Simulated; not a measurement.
# N7Li2Ta2Rb, PBE with spin-orbit coupling: a self-consistent calculation at fixed positions

Program: an electronic-structure code (development build), plane waves with its own PAW datasets. The cell is a known structure type with other elements put in, at an estimated volume. It was generated, and needn't be a real material.

## Input

Lengths are in Å, energies in eV and positions fractional. Keys for the starting density, mixing and convergence are left out.

```yaml
crystal:
  lattice:
    - [0.0, 3.975929, 0.0]
    - [3.975929, 0.0, 0.0]
    - [1.987965, 1.987965, -9.668345]
  atoms:
    - { symbol: "N", position: [0.288, 0.288, 0.424] }
    - { symbol: "N", position: [0.712, 0.712, 0.576] }
    - { symbol: "N", position: [0.5, 0.5, 0.0] }
    - { symbol: Li, position: [0.75, 0.25, 0.5] }
    - { symbol: Li, position: [0.25, 0.75, 0.5] }
    - { symbol: "N", position: [0.598, 0.098, 0.804] }
    - { symbol: "N", position: [0.098, 0.598, 0.804] }
    - { symbol: "N", position: [0.402, 0.902, 0.196] }
    - { symbol: "N", position: [0.902, 0.402, 0.196] }
    - { symbol: Ta, position: [0.3872, 0.3872, 0.2256] }
    - { symbol: Ta, position: [0.6128, 0.6128, 0.7744] }
    - { symbol: Rb, position: [0.0, 0.0, 0.0] }
kpoints:
  mp_grid: { grid: [5, 5, 2], shift: [0.5, 0.5, 0.0] }
magnetization:
  noncollinear: true
  spin_orbit: true
scf:
  occupations: { method: fermi_dirac }
hamiltonian:
  pseudopotentials: { kind: paw_fr }
  xc: pbe
basis:
  ecutwfc: 420
```

## Result

- Free energy: -26270.1112 eV per cell, -2189.1759 eV per atom (its zero depends on the PAW datasets)
- Energy extrapolated to zero smearing: -26269.9552 eV per cell
- Valence electrons: 76
- k-points at the start of the run: 18
- Spin: spinor wavefunctions, with every site's spin moment under 0.01 μB

Electrons near each atom are the smooth valence density's integral over a sphere (radii in Å: N 1.02, Li 1.40, Ta 1.40, Rb 1.40). The spheres may overlap, only waves up to 11 Å⁻¹ are summed, and the values aren't ionic charges.

| Atom | Electrons |
|---|---|
| N 1 | 4.76 |
| N 2 | 4.76 |
| N 3 | 4.54 |
| Li 4 | 3.10 |
| Li 5 | 3.10 |
| N 6 | 4.76 |
| N 7 | 4.76 |
| N 8 | 4.76 |
| N 9 | 4.76 |
| Ta 10 | 12.10 |
| Ta 11 | 12.10 |
| Rb 12 | 7.66 |

Long-wave Fourier components of the smooth valence density, as its integral over the cell times exp(-iG·r), in electrons:

| h k l | d, Å | Re | Im |
|---|---|---|---|
| 0 0 1 | 9.668 | 8.93 | 0.00 |
| 0 0 2 | 4.834 | -11.2 | 0.00 |
| 0 1 0 | 3.894 | -12.9 | 0.00 |
| 0 1 1 | 3.894 | -12.9 | 0.00 |
| 1 0 0 | 3.894 | -12.9 | 0.00 |
| 1 0 1 | 3.894 | -12.9 | 0.00 |
| 0 1 2 | 3.384 | 13.9 | 0.00 |
| 1 0 2 | 3.384 | 13.9 | 0.00 |
| 0 1 -1 | 3.384 | 13.9 | 0.00 |
| 1 0 -1 | 3.384 | 13.9 | 0.00 |
| 0 0 3 | 3.223 | -15.2 | 0.00 |
| 1 1 1 | 2.811 | 9.22 | 0.00 |
| 1 -1 0 | 2.811 | 9.22 | 0.00 |
| 0 1 3 | 2.772 | 5.65 | 0.00 |

This state isn't known to be the ground state.
